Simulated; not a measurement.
# Pb6Sr4, r2SCAN: a self-consistent calculation at fixed positions

Program: an electronic-structure code (development build), plane waves with its own PAW datasets. The cell is strained, with displaced atoms. It was generated, and needn't be a real material.

## Input

Lengths are in Å, energies in eV and positions fractional. Keys for the starting density, mixing and convergence are left out.

```yaml
crystal:
  lattice:
    - [8.243452, 0.001327, -0.00029]
    - [0.001327, 8.245343, 0.001358]
    - [-0.000169, 0.000792, 4.813103]
  atoms:
    - { symbol: Pb, position: [0.360921, 0.845047, 0.531052] }
    - { symbol: Pb, position: [0.128836, 0.35729, 0.509879] }
    - { symbol: Pb, position: [0.616705, 0.137277, 0.506232] }
    - { symbol: Pb, position: [0.887811, 0.633783, 0.500235] }
    - { symbol: Pb, position: [0.008849, 0.013871, 0.460262] }
    - { symbol: Pb, position: [0.472565, 0.530629, 0.53516] }
    - { symbol: Sr, position: [0.1874, 0.672086, 0.968956] }
    - { symbol: Sr, position: [0.31533, 0.185137, 0.993814] }
    - { symbol: Sr, position: [0.837098, 0.356212, 0.00115] }
    - { symbol: Sr, position: [0.672122, 0.842212, 0.981001] }
kpoints:
  mp_grid: { grid: [3, 3, 4], shift: [0.0, 0.0, 0.5] }
magnetization:
  spin_polarized: false
scf:
  occupations: { method: fermi_dirac }
  lower_state_search: "off"
hamiltonian:
  pseudopotentials: { kind: paw }
  xc: r2scan
basis:
  ecutwfc: 500
```

## Result

- Free energy: -85750.2772 eV per cell, -8575.0277 eV per atom (its zero depends on the PAW datasets)
- Energy extrapolated to zero smearing: -85750.1881 eV per cell
- Valence electrons: 124
- k-points at the start of the run: 18
- Spin: not polarised

Electrons near each atom are the smooth valence density's integral over a sphere (radii in Å: Pb 1.40, Sr 1.40). The spheres may overlap, only waves up to 11 Å⁻¹ are summed, and the values aren't ionic charges.

| Atom | Electrons |
|---|---|
| Pb 1 | 12.25 |
| Pb 2 | 12.24 |
| Pb 3 | 12.11 |
| Pb 4 | 12.16 |
| Pb 5 | 12.03 |
| Pb 6 | 12.10 |
| Sr 7 | 8.10 |
| Sr 8 | 8.04 |
| Sr 9 | 8.03 |
| Sr 10 | 8.01 |

Long-wave Fourier components of the smooth valence density, as the integral over the cell of the density times exp(-iG·r), in electrons:

| h k l | d, Å | Re | Im |
|---|---|---|---|
| 0 1 0 | 8.245 | -2.09 | 1.87 |
| 1 0 0 | 8.243 | 1.33 | -6.02 |
| 1 1 0 | 5.831 | -4.40 | -1.39 |
| 1 -1 0 | 5.829 | -5.80 | 5.00 |
| 0 0 1 | 4.813 | -35.8 | 5.29 |
| 0 1 1 | 4.157 | -3.05 | -4.83 |
| 1 0 -1 | 4.157 | -3.25 | 8.75 |
| 1 0 1 | 4.156 | 1.99 | -2.50 |
| 0 1 -1 | 4.156 | 2.90 | 2.42 |
| 0 2 0 | 4.123 | -1.30 | -4.11 |
| 2 0 0 | 4.122 | 4.46 | 2.52 |
| 1 1 1 | 3.712 | -7.85 | -0.50 |
| 1 -1 -1 | 3.712 | -2.95 | 0.63 |
| 1 1 -1 | 3.712 | -8.12 | 0.54 |

This state isn't known to be the ground state.
